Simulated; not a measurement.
# ErSe2Rb, revPBE: a self-consistent calculation at fixed positions

Program: an electronic-structure code (development build), plane waves with its own PAW datasets. The cell is a known structure type with other elements put in, then strained and with its atoms displaced. It was generated, and needn't be a real material.

## Input

Lengths are in Å, energies in eV and positions fractional. Keys for the starting density, mixing and convergence are left out.

```yaml
crystal:
  lattice:
    - [4.206777, -0.037214, -0.031389]
    - [-2.135616, 3.501207, 0.056757]
    - [-0.037774, -2.232217, 7.72872]
  atoms:
    - { symbol: Er, position: [0.519844, 0.042575, 0.508275] }
    - { symbol: Se, position: [0.206702, 0.4625, 0.692207] }
    - { symbol: Se, position: [0.808134, 0.584809, 0.314005] }
    - { symbol: Rb, position: [0.004832, 0.05259, 0.010241] }
kpoints:
  mp_grid: { grid: [5, 5, 3], shift: [0.0, 0.5, 0.5] }
magnetization:
  spin_polarized: false
scf:
  occupations: { method: fermi_dirac }
  lower_state_search: "off"
hamiltonian:
  pseudopotentials: { kind: paw }
  xc: revpbe
basis:
  ecutwfc: 420
```

## Result

- Free energy: -26319.0917 eV per cell, -6579.7729 eV per atom (its zero depends on the PAW datasets)
- Energy extrapolated to zero smearing: -26318.8132 eV per cell
- Valence electrons: 63
- k-points at the start of the run: 38
- Spin: not polarised

Electrons near each atom are the smooth valence density's integral over a sphere (radii in Å: Er 1.40, Se 1.40, Rb 1.40). The spheres may overlap, only waves up to 11 Å⁻¹ are summed, and the values aren't ionic charges.

| Atom | Electrons |
|---|---|
| Er 1 | 20.03 |
| Se 2 | 15.17 |
| Se 3 | 15.15 |
| Rb 4 | 7.50 |

Long-wave Fourier components of the smooth valence density, as its integral over the cell times exp(-iG·r), in electrons:

| h k l | d, Å | Re | Im |
|---|---|---|---|
| 0 0 1 | 7.754 | -23.8 | 0.77 |
| 0 0 2 | 3.877 | 3.69 | -1.71 |
| 1 -1 0 | 3.599 | -9.43 | -0.61 |
| 1 0 0 | 3.530 | -3.18 | 1.48 |
| 1 -1 1 | 3.440 | -2.11 | 0.71 |
| 0 1 -1 | 3.432 | -10.6 | 2.08 |
| 1 0 -1 | 3.415 | -3.17 | -0.34 |
| 0 1 0 | 3.357 | -2.04 | -2.44 |
| 1 -1 -1 | 3.114 | 38.8 | 6.89 |
| 1 0 1 | 3.043 | 35.5 | -4.08 |
| 0 1 -2 | 2.957 | 38.2 | -5.37 |
| 1 0 -2 | 2.834 | -1.06 | 0.61 |
| 1 -1 2 | 2.828 | 3.34 | 0.97 |
| 0 1 1 | 2.819 | 4.63 | 0.48 |

This state isn't known to be the ground state.
